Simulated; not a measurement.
# CuCrS2, a composed functional: a self-consistent calculation at fixed positions

Program: an electronic-structure code (development build), plane waves with its own PAW datasets. The cell is strained, with displaced atoms. It was generated, and needn't be a real material.

## Input

Lengths are in Å, energies in eV and positions fractional. Keys for the starting density, mixing and convergence are left out.

```yaml
crystal:
  lattice:
    - [1.792939, 3.130255, 0.014196]
    - [-1.797363, 3.132809, 0.004156]
    - [0.019414, -2.068755, 6.402486]
  atoms:
    - { symbol: Cu, position: [0.120967, 0.150803, 0.452372] }
    - { symbol: Cr, position: [0.994845, 0.929642, 0.974349] }
    - { symbol: S, position: [0.240853, 0.307469, 0.794155] }
    - { symbol: S, position: [0.869834, 0.634441, 0.220527] }
kpoints:
  mp_grid: { grid: [4, 4, 2], shift: [0, 0, 0] }
magnetization:
  spin_polarized: false
scf:
  occupations: { method: fermi_dirac }
hamiltonian:
  pseudopotentials: { kind: paw }
  xc:
    exchange: pbe
    correlation: pbe
    exx: { coeff: 0.151, omega: 0.209 }
basis:
  ecutwfc: 420
```

## Result

The hybrid ran on the mesh above. Its free energy and density were then corrected to a 6×6×3 mesh, by adding the change that a PBE run showed between the two meshes.

- Free energy: -11805.7051 eV per cell, -2951.4263 eV per atom (its zero depends on the PAW datasets)
- Valence electrons: 45
- k-points at the start of the run: 20
- Spin: not polarised

Electrons near each atom are the smooth valence density's integral over a sphere (radii in Å: Cu 1.40, Cr 1.40, S 1.32). The spheres may overlap, only waves up to 11 Å⁻¹ are summed, and the values aren't ionic charges.

| Atom | Electrons |
|---|---|
| Cu 1 | 18.52 |
| Cr 2 | 13.41 |
| S 3 | 5.58 |
| S 4 | 5.36 |

Long-wave Fourier components of the smooth valence density, as the integral over the cell of the density times exp(-iG·r), in electrons:

| h k l | d, Å | Re | Im |
|---|---|---|---|
| 0 0 1 | 6.408 | -2.26 | -3.32 |
| 0 0 2 | 3.204 | 16.4 | 12.0 |
| 1 1 -1 | 3.088 | 14.8 | 16.4 |
| 1 0 0 | 3.077 | 22.2 | -10.6 |
| 0 1 0 | 3.076 | 14.3 | -8.41 |
| 1 1 0 | 2.983 | 1.20 | -9.23 |
| 0 1 -1 | 2.966 | -0.49 | 15.2 |
| 1 0 -1 | 2.955 | -1.86 | 12.6 |
| 1 0 1 | 2.622 | -0.31 | 6.24 |
| 1 1 -2 | 2.617 | 2.92 | -9.10 |
| 0 1 1 | 2.613 | -1.23 | 13.4 |
| 1 1 1 | 2.435 | 3.14 | 18.0 |
| 0 1 -2 | 2.424 | 8.44 | -12.0 |
| 1 0 -2 | 2.410 | 7.95 | -14.4 |

This state isn't known to be the ground state. Spin polarisation was switched off, and a magnetic state may lie much lower.
